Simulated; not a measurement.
# PdSbMn, r2SCAN with spin-orbit coupling: a self-consistent calculation at fixed positions

Program: an electronic-structure code (development build), plane waves with its own PAW datasets. The cell is strained, with displaced atoms. It was generated, and needn't be a real material.

## Input

Lengths are in Å, energies in eV and positions fractional. Keys for the starting density, mixing and convergence are left out.

```yaml
crystal:
  lattice:
    - [-0.011027, 3.093217, 3.041263]
    - [3.101226, -0.072705, 3.102941]
    - [3.03226, 3.085929, -0.003739]
  atoms:
    - { symbol: Pd, position: [0.529056, 0.512742, 0.492555], spin: 1, spin_axis: [0.70088, 0.71328, -0.00086] }
    - { symbol: Sb, position: [0.012706, 0.008907, 0.969609] }
    - { symbol: Mn, position: [0.217646, 0.33864, 0.237729], spin: 4.5, spin_axis: [0.70088, 0.71328, -0.00086] }
kpoints:
  mp_grid: { grid: [5, 5, 5], shift: [0.5, 0.5, 0.5] }
magnetization:
  noncollinear: true
  spin_orbit: true
scf:
  occupations: { method: fermi_dirac, width: 0.0241 }
hamiltonian:
  pseudopotentials: { kind: paw_fr }
  xc: r2scan
basis:
  ecutwfc: 500
```

## Result

- Free energy: -17369.8703 eV per cell, -5789.9568 eV per atom (its zero depends on the PAW datasets)
- Energy extrapolated to zero smearing: -17369.8689 eV per cell
- Valence electrons: 48
- k-points at the start of the run: 125
- Spin: spinor wavefunctions
- Total spin moment of the cell: about (2.7, 2.8, 0.0) μB

Electrons near each atom are the smooth valence density's integral over a sphere (radii in Å: Pd 1.40, Sb 1.40, Mn 1.40). The spheres may overlap, only waves up to 11 Å⁻¹ are summed, and the values aren't ionic charges. The spin moments are the program's own, under a smooth weight round each atom that overlaps its neighbours', so an atom can show some of a neighbour's spin and they needn't add up to the total.

| Atom | Electrons | Spin moment (x, y, z), μB |
|---|---|---|
| Pd 1 | 17.34 | 0.14, 0.14, 0.00 |
| Sb 2 | 13.23 | -0.05, -0.06, 0.00 |
| Mn 3 | 14.48 | 2.47, 2.52, 0.00 |

Long-wave Fourier components of the smooth valence density, as its integral over the cell times exp(-iG·r), in electrons:

| h k l | d, Å | Re | Im |
|---|---|---|---|
| 0 1 0 | 3.647 | -9.15 | -9.24 |
| 1 0 0 | 3.551 | -0.56 | -9.50 |
| 0 0 1 | 3.540 | -2.35 | -9.98 |
| 1 1 1 | 3.535 | 0.34 | 14.2 |
| 1 0 1 | 3.125 | 10.8 | -3.60 |
| 1 1 0 | 3.073 | 10.6 | -0.67 |
| 0 1 1 | 3.071 | 11.5 | 5.72 |
| 1 -1 0 | 2.219 | 21.1 | 4.68 |
| 0 1 -1 | 2.214 | 21.5 | -7.57 |
| 1 2 1 | 2.193 | 20.1 | -8.55 |
| 2 1 1 | 2.169 | 22.2 | -3.99 |
| 1 1 2 | 2.163 | 22.4 | -1.45 |
| 1 0 -1 | 2.152 | 22.2 | -2.56 |
| 1 -1 1 | 1.906 | 3.82 | -3.45 |

This state isn't known to be the ground state.
